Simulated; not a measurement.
# Tl2Ni4O4, PBEsol +U: a self-consistent calculation at fixed positions

Program: an electronic-structure code (development build), plane waves with its own PAW datasets. The cell is a known structure type with other elements put in, at an estimated volume. It was generated, and needn't be a real material.

## Input

Lengths are in Å, energies in eV and positions fractional. Keys for the starting density, mixing and convergence are left out.

```yaml
crystal:
  lattice:
    - [0.0, 5.96413, 0.0]
    - [5.444782, 0.0, 0.0]
    - [2.722391, 2.982065, -4.416925]
  atoms:
    - { symbol: Tl, position: [0.359, 0.109, 0.782] }
    - { symbol: Tl, position: [0.641, 0.891, 0.218] }
    - { symbol: Ni, position: [0.5, 0.5, 0.0], spin: 2.0 }
    - { symbol: Ni, position: [0.0, 0.5, 0.0], spin: -2.0 }
    - { symbol: O, position: [0.834, 0.298, 0.404] }
    - { symbol: O, position: [0.262, 0.298, 0.404] }
    - { symbol: O, position: [0.166, 0.702, 0.596] }
    - { symbol: O, position: [0.738, 0.702, 0.596] }
    - { symbol: Ni, position: [0.0, 0.0, 0.5], spin: 2.0 }
    - { symbol: Ni, position: [0.0, 0.5, 0.5], spin: -2.0 }
kpoints:
  mp_grid: { grid: [4, 4, 4], shift: [0.0, 0.0, 0.5] }
magnetization:
  spin_polarized: true
scf:
  occupations: { method: fermi_dirac }
hamiltonian:
  pseudopotentials: { kind: paw }
  xc: pbesol
  hubbard:
    projectors: all-electron-ortho-atomic
    sites: [{ species: Ni, l: d, u_eff: 4.14 }]
    double_counting: amf
basis:
  ecutwfc: 420
```

## Result

- Free energy: -48053.8778 eV per cell, -4805.3878 eV per atom (its zero depends on the PAW datasets)
- Energy extrapolated to zero smearing: -48053.8756 eV per cell
- Valence electrons: 122
- k-points at the start of the run: 32
- Spin: collinear
- Total spin moment of the cell: about 0.0 μB

Electrons near each atom are the smooth valence density's integral over a sphere (radii in Å: Tl 1.40, Ni 1.38, O 0.95). The spheres may overlap, only waves up to 11 Å⁻¹ are summed, and the values aren't ionic charges. The spin moments are the program's own, from other spheres that don't overlap.

| Atom | Electrons | Spin moment, μB |
|---|---|---|
| Tl 1 | 11.23 | 0.00 |
| Tl 2 | 11.23 | 0.00 |
| Ni 3 | 18.06 | 0.81 |
| Ni 4 | 18.06 | -0.81 |
| O 5 | 5.73 | -0.03 |
| O 6 | 5.73 | 0.03 |
| O 7 | 5.73 | -0.03 |
| O 8 | 5.73 | 0.03 |
| Ni 9 | 18.23 | 0.00 |
| Ni 10 | 18.23 | 0.00 |

Long-wave Fourier components of the smooth valence density, as its integral over the cell times exp(-iG·r), in electrons:

| h k l | d, Å | Re | Im |
|---|---|---|---|
| 1 0 0 | 4.943 | 23.9 | 0.00 |
| 1 0 1 | 4.943 | -23.9 | 0.00 |
| 0 1 0 | 4.635 | -22.7 | 0.00 |
| 0 1 1 | 4.635 | -22.7 | 0.00 |
| 0 0 1 | 4.417 | -13.3 | 0.00 |
| 2 0 1 | 2.982 | 2.28 | 0.00 |
| 1 1 0 | 2.974 | -15.6 | 0.00 |
| 1 1 2 | 2.974 | 15.6 | 0.00 |
| 1 -1 1 | 2.974 | 15.6 | 0.00 |
| 1 -1 -1 | 2.974 | -15.6 | 0.00 |
| 0 2 1 | 2.722 | 28.7 | 0.00 |
| 1 0 2 | 2.640 | 38.0 | 0.00 |
| 1 0 -1 | 2.640 | -38.0 | 0.00 |
| 0 1 2 | 2.590 | -18.0 | 0.00 |

This state isn't known to be the ground state.
